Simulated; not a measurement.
# B4P2O10, PBE: a self-consistent calculation at fixed positions

Program: an electronic-structure code (development build), plane waves with its own PAW datasets. The cell is a known structure type with other elements put in, then strained and with its atoms displaced. It was generated, and needn't be a real material.

## Input

Lengths are in Å, energies in eV and positions fractional. Keys for the starting density, mixing and convergence are left out.

```yaml
crystal:
  lattice:
    - [0.034349, 4.876377, -0.044043]
    - [5.039145, 0.034349, -0.045477]
    - [2.579602, 2.496868, -4.825363]
  atoms:
    - { symbol: B, position: [0.843689, 0.332206, 0.006316] }
    - { symbol: B, position: [0.382785, 0.15301, 0.968258] }
    - { symbol: B, position: [0.134339, 0.606736, 0.999684] }
    - { symbol: B, position: [0.625634, 0.864281, 0.022841] }
    - { symbol: P, position: [0.277506, 0.257214, 0.495672] }
    - { symbol: P, position: [0.778432, 0.795619, 0.483344] }
    - { symbol: O, position: [0.02292, 0.991516, 0.988049] }
    - { symbol: O, position: [0.503699, 0.480127, 0.036044] }
    - { symbol: O, position: [0.782318, 0.290803, 0.73714] }
    - { symbol: O, position: [0.286994, 0.45657, 0.729793] }
    - { symbol: O, position: [0.468934, 0.015174, 0.698768] }
    - { symbol: O, position: [0.976951, 0.788409, 0.696381] }
    - { symbol: O, position: [0.704512, 0.539728, 0.272961] }
    - { symbol: O, position: [0.205469, 0.722263, 0.263573] }
    - { symbol: O, position: [0.046331, 0.192642, 0.281037] }
    - { symbol: O, position: [0.527568, 0.038115, 0.281942] }
kpoints:
  mp_grid: { grid: [4, 4, 4], shift: [0.0, 0.0, 0.5] }
magnetization:
  spin_polarized: false
scf:
  occupations: { method: fermi_dirac }
  lower_state_search: "off"
hamiltonian:
  pseudopotentials: { kind: paw }
  xc: pbe
basis:
  ecutwfc: 420
```

## Result

- Free energy: -7780.1233 eV per cell, -486.2577 eV per atom (its zero depends on the PAW datasets)
- Energy extrapolated to zero smearing: -7780.0493 eV per cell
- Valence electrons: 82
- k-points at the start of the run: 32
- Spin: not polarised

Electrons near each atom are the smooth valence density's integral over a sphere (radii in Å: B 1.15, P 1.39, O 0.95). The spheres may overlap, only waves up to 11 Å⁻¹ are summed, and the values aren't ionic charges.

| Atom | Electrons |
|---|---|
| B 1 | 2.77 |
| B 2 | 2.81 |
| B 3 | 2.39 |
| B 4 | 2.58 |
| P 5 | 4.84 |
| P 6 | 4.76 |
| O 7 | 5.67 |
| O 8 | 5.68 |
| O 9 | 5.60 |
| O 10 | 5.61 |
| O 11 | 5.65 |
| O 12 | 5.59 |
| O 13 | 5.59 |
| O 14 | 5.59 |
| O 15 | 5.63 |
| O 16 | 5.67 |

Long-wave Fourier components of the smooth valence density, as its integral over the cell times exp(-iG·r), in electrons:

| h k l | d, Å | Re | Im |
|---|---|---|---|
| 0 0 1 | 4.779 | 4.26 | -1.46 |
| 0 1 1 | 4.490 | 0.46 | -0.69 |
| 0 1 0 | 4.425 | 1.68 | -2.62 |
| 1 0 1 | 4.374 | 0.14 | 1.19 |
| 1 0 0 | 4.313 | -0.72 | -1.18 |
| 1 1 1 | 3.528 | 0.56 | -2.78 |
| 1 -1 0 | 3.480 | 1.59 | -4.29 |
| 1 1 2 | 2.873 | 7.83 | -0.29 |
| 1 -1 1 | 2.813 | 5.79 | -1.60 |
| 1 -1 -1 | 2.813 | 4.42 | 1.55 |
| 1 1 0 | 2.805 | 4.65 | 2.30 |
| 0 1 2 | 2.715 | 3.11 | 2.51 |
| 1 0 2 | 2.689 | 0.12 | 2.30 |
| 0 1 -1 | 2.672 | -3.73 | -1.28 |

This state isn't known to be the ground state.
